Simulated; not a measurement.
# Se8Lu4Cu2K2, r2SCAN: a self-consistent calculation at fixed positions

Program: an electronic-structure code (development build), plane waves with its own PAW datasets. The cell is a known structure type with other elements put in, at an estimated volume. It was generated, and needn't be a real material.

## Input

Lengths are in Å, energies in eV and positions fractional. Keys for the starting density, mixing and convergence are left out.

```yaml
crystal:
  lattice:
    - [4.114108, 0.0, 0.0]
    - [2.057054, -6.955256, 0.0]
    - [0.0, 0.0, -14.3179]
  atoms:
    - { symbol: Se, position: [0.4365, 0.127, 0.75] }
    - { symbol: Se, position: [0.5635, 0.873, 0.25] }
    - { symbol: Se, position: [0.0, 0.0, 0.0] }
    - { symbol: Se, position: [0.0, 0.0, 0.5] }
    - { symbol: Se, position: [0.734, 0.532, 0.8887] }
    - { symbol: Se, position: [0.266, 0.468, 0.3887] }
    - { symbol: Se, position: [0.266, 0.468, 0.1113] }
    - { symbol: Se, position: [0.734, 0.532, 0.6113] }
    - { symbol: Lu, position: [0.63424, 0.73152, 0.06436] }
    - { symbol: Lu, position: [0.36576, 0.26848, 0.56436] }
    - { symbol: Lu, position: [0.36576, 0.26848, 0.93564] }
    - { symbol: Lu, position: [0.63424, 0.73152, 0.43564] }
    - { symbol: Cu, position: [0.8397, 0.3206, 0.75] }
    - { symbol: Cu, position: [0.1603, 0.6794, 0.25] }
    - { symbol: K, position: [0.1129, 0.7742, 0.75] }
    - { symbol: K, position: [0.8871, 0.2258, 0.25] }
kpoints:
  mp_grid: { grid: [5, 3, 2], shift: [0.0, 0.5, 0.0] }
magnetization:
  spin_polarized: false
scf:
  occupations: { method: fermi_dirac }
  lower_state_search: "off"
hamiltonian:
  pseudopotentials: { kind: paw }
  xc: r2scan
basis:
  ecutwfc: 500
```

## Result

- Free energy: -119174.0681 eV per cell, -7448.3793 eV per atom (its zero depends on the PAW datasets)
- Energy extrapolated to zero smearing: -119174.0677 eV per cell
- Valence electrons: 284
- k-points at the start of the run: 16
- Spin: not polarised

Electrons near each atom are the smooth valence density's integral over a sphere (radii in Å: Se 1.40, Lu 1.40, Cu 1.40, K 1.40). The spheres may overlap, only waves up to 11 Å⁻¹ are summed, and the values aren't ionic charges.

| Atom | Electrons |
|---|---|
| Se 1 | 15.18 |
| Se 2 | 15.18 |
| Se 3 | 15.10 |
| Se 4 | 15.10 |
| Se 5 | 15.19 |
| Se 6 | 15.19 |
| Se 7 | 15.19 |
| Se 8 | 15.19 |
| Lu 9 | 22.68 |
| Lu 10 | 22.68 |
| Lu 11 | 22.68 |
| Lu 12 | 22.68 |
| Cu 13 | 18.57 |
| Cu 14 | 18.57 |
| K 15 | 7.85 |
| K 16 | 7.85 |

Long-wave Fourier components of the smooth valence density, as its integral over the cell times exp(-iG·r), in electrons:

| h k l | d, Å | Re | Im |
|---|---|---|---|
| 0 0 2 | 7.159 | 21.6 | 0.00 |
| 0 1 0 | 6.955 | -31.4 | 0.00 |
| 0 1 1 | 6.256 | 65.3 | 0.00 |
| 0 1 -1 | 6.256 | -65.3 | 0.00 |
| 0 1 2 | 4.989 | 4.73 | 0.00 |
| 0 1 -2 | 4.989 | 4.73 | 0.00 |
| 1 0 0 | 3.945 | -28.3 | 0.00 |
| 1 1 0 | 3.945 | -28.3 | 0.00 |
| 0 1 3 | 3.935 | 28.6 | 0.00 |
| 0 1 -3 | 3.935 | -28.6 | 0.00 |
| 1 0 1 | 3.803 | -18.8 | 0.00 |
| 1 0 -1 | 3.803 | 18.8 | 0.00 |
| 1 1 1 | 3.803 | 18.8 | 0.00 |
| 1 1 -1 | 3.803 | -18.8 | 0.00 |

This state isn't known to be the ground state.
